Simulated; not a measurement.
# Tb4Se3N2, PBE: a self-consistent calculation at fixed positions

Program: an electronic-structure code (development build), plane waves with its own PAW datasets. The cell is a slab in vacuum. It was generated, and needn't be a real material.

## Input

Lengths are in Å, energies in eV and positions fractional. Keys for the starting density, mixing and convergence are left out.

```yaml
crystal:
  lattice:
    - [8.234821, 0.0, 0.0]
    - [1.626576, 8.773429, 0.0]
    - [0.0, 0.0, 15.250793]
  atoms:
    - { symbol: Tb, position: [0.667688, 0.275033, 0.095303] }
    - { symbol: Tb, position: [0.394549, 0.01668, 0.101497] }
    - { symbol: Se, position: [0.02689, 0.140598, 0.096461] }
    - { symbol: "N", position: [0.407272, 0.262668, 0.139901] }
    - { symbol: "N", position: [0.65275, 0.01208, 0.051713] }
    - { symbol: Se, position: [0.810443, 0.569683, 0.088295] }
    - { symbol: Se, position: [0.26541, 0.717901, 0.10711] }
    - { symbol: Tb, position: [0.186403, 0.417468, 0.101886] }
    - { symbol: Tb, position: [0.892957, 0.866604, 0.090993] }
kpoints:
  mp_grid: { grid: [3, 2, 1], shift: [0.5, 0.5, 0.0] }
magnetization:
  spin_polarized: false
scf:
  occupations: { method: fermi_dirac }
  lower_state_search: "off"
hamiltonian:
  pseudopotentials: { kind: paw }
  xc: pbe
basis:
  ecutwfc: 420
```

## Result

- Free energy: -56938.4723 eV per cell, -6326.4969 eV per atom (its zero depends on the PAW datasets)
- Energy extrapolated to zero smearing: -56936.8698 eV per cell
- Valence electrons: 134
- k-points at the start of the run: 3
- Spin: not polarised

Electrons near each atom are the smooth valence density's integral over a sphere (radii in Å: Tb 1.40, Se 1.40, N 1.02). The spheres may overlap, only waves up to 11 Å⁻¹ are summed, and the values aren't ionic charges.

| Atom | Electrons |
|---|---|
| Tb 1 | 16.82 |
| Tb 2 | 16.89 |
| Se 3 | 15.03 |
| N 4 | 4.76 |
| N 5 | 4.67 |
| Se 6 | 14.94 |
| Se 7 | 14.94 |
| Tb 8 | 16.88 |
| Tb 9 | 16.84 |

Long-wave Fourier components of the smooth valence density, as its integral over the cell times exp(-iG·r), in electrons:

| h k l | d, Å | Re | Im |
|---|---|---|---|
| 0 0 1 | 15.251 | 107 | -75.0 |
| 0 1 0 | 8.773 | 8.40 | -10.3 |
| 1 0 0 | 8.097 | 10.3 | -2.99 |
| 0 0 2 | 7.625 | 41.6 | -115 |
| 0 1 1 | 7.605 | 0.73 | -10.8 |
| 0 1 -1 | 7.605 | 14.2 | -3.98 |
| 1 0 1 | 7.151 | 3.42 | -4.39 |
| 1 0 -1 | 7.151 | 15.1 | 5.25 |
| 1 1 0 | 6.578 | -4.23 | 10.5 |
| 1 1 1 | 6.040 | 2.16 | 9.91 |
| 1 1 -1 | 6.040 | -9.40 | 6.39 |
| 0 1 2 | 5.755 | -4.30 | -6.78 |
| 0 1 -2 | 5.755 | 14.1 | 4.90 |
| 1 0 2 | 5.551 | -0.01 | -1.30 |

This state isn't known to be the ground state.
